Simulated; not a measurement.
# Sb2Bi3Cl8S2, PBE: a self-consistent calculation at fixed positions

Program: an electronic-structure code (development build), plane waves with its own PAW datasets. The cell is a known structure type with other elements put in, then strained and with its atoms displaced. It was generated, and needn't be a real material.

## Input

Lengths are in Å, energies in eV and positions fractional. Keys for the starting density, mixing and convergence are left out.

```yaml
crystal:
  lattice:
    - [0.006616, 7.39271, -0.077977]
    - [6.47798, -3.690559, 0.03129]
    - [4.170121, 0.091141, -8.235229]
  atoms:
    - { symbol: Sb, position: [0.137268, 0.294934, 0.547648] }
    - { symbol: Sb, position: [0.876354, 0.743437, 0.439949] }
    - { symbol: Bi, position: [0.507384, 0.513813, 0.003968] }
    - { symbol: Bi, position: [0.957527, 0.511413, 0.993956] }
    - { symbol: Bi, position: [0.435226, 0.002394, 0.016492] }
    - { symbol: Cl, position: [0.732942, 0.010308, 0.513252] }
    - { symbol: Cl, position: [0.267009, 0.004254, 0.496068] }
    - { symbol: Cl, position: [0.510171, 0.416899, 0.707213] }
    - { symbol: Cl, position: [0.120015, 0.670017, 0.26053] }
    - { symbol: Cl, position: [0.491504, 0.588014, 0.285843] }
    - { symbol: Cl, position: [0.949263, 0.394121, 0.717884] }
    - { symbol: Cl, position: [0.98603, 0.886359, 0.842899] }
    - { symbol: Cl, position: [0.072351, 0.110032, 0.140007] }
    - { symbol: S, position: [0.646696, 0.284458, 0.112462] }
    - { symbol: S, position: [0.407078, 0.744749, 0.839033] }
kpoints:
  mp_grid: { grid: [3, 3, 3], shift: [0.5, 0.0, 0.5] }
magnetization:
  spin_polarized: false
scf:
  occupations: { method: fermi_dirac }
  lower_state_search: "off"
hamiltonian:
  pseudopotentials: { kind: paw }
  xc: pbe
basis:
  ecutwfc: 420
```

## Result

- Free energy: -60598.4126 eV per cell, -4039.8942 eV per atom (its zero depends on the PAW datasets)
- Energy extrapolated to zero smearing: -60598.2993 eV per cell
- Valence electrons: 143
- k-points at the start of the run: 14
- Spin: not polarised

Electrons near each atom are the smooth valence density's integral over a sphere (radii in Å: Sb 1.40, Bi 1.40, Cl 1.28, S 1.32). The spheres may overlap, only waves up to 11 Å⁻¹ are summed, and the values aren't ionic charges.

| Atom | Electrons |
|---|---|
| Sb 1 | 12.73 |
| Sb 2 | 12.68 |
| Bi 3 | 13.01 |
| Bi 4 | 13.28 |
| Bi 5 | 12.78 |
| Cl 6 | 6.11 |
| Cl 7 | 6.12 |
| Cl 8 | 6.16 |
| Cl 9 | 6.24 |
| Cl 10 | 6.18 |
| Cl 11 | 6.18 |
| Cl 12 | 6.24 |
| Cl 13 | 6.18 |
| S 14 | 6.19 |
| S 15 | 5.43 |

Long-wave Fourier components of the smooth valence density, as its integral over the cell times exp(-iG·r), in electrons:

| h k l | d, Å | Re | Im |
|---|---|---|---|
| 0 0 1 | 8.229 | 11.5 | -0.46 |
| 1 -1 0 | 6.250 | 6.77 | -8.87 |
| 0 1 1 | 6.242 | -2.97 | -1.58 |
| 1 0 0 | 6.204 | 6.36 | -4.92 |
| 0 1 0 | 5.779 | -13.9 | 3.55 |
| 1 0 1 | 5.724 | -21.7 | 1.38 |
| 1 -1 -1 | 5.630 | -14.6 | -10.2 |
| 1 -1 1 | 4.508 | -25.4 | -11.3 |
| 0 1 2 | 4.431 | -24.2 | -4.13 |
| 1 0 -1 | 4.430 | -20.9 | -1.40 |
| 0 0 2 | 4.114 | 35.1 | -3.38 |
| 0 1 -1 | 3.960 | -17.6 | 3.58 |
| 1 0 2 | 3.934 | -5.70 | 4.30 |
| 1 -1 -2 | 3.863 | -6.62 | -9.31 |

This state isn't known to be the ground state.
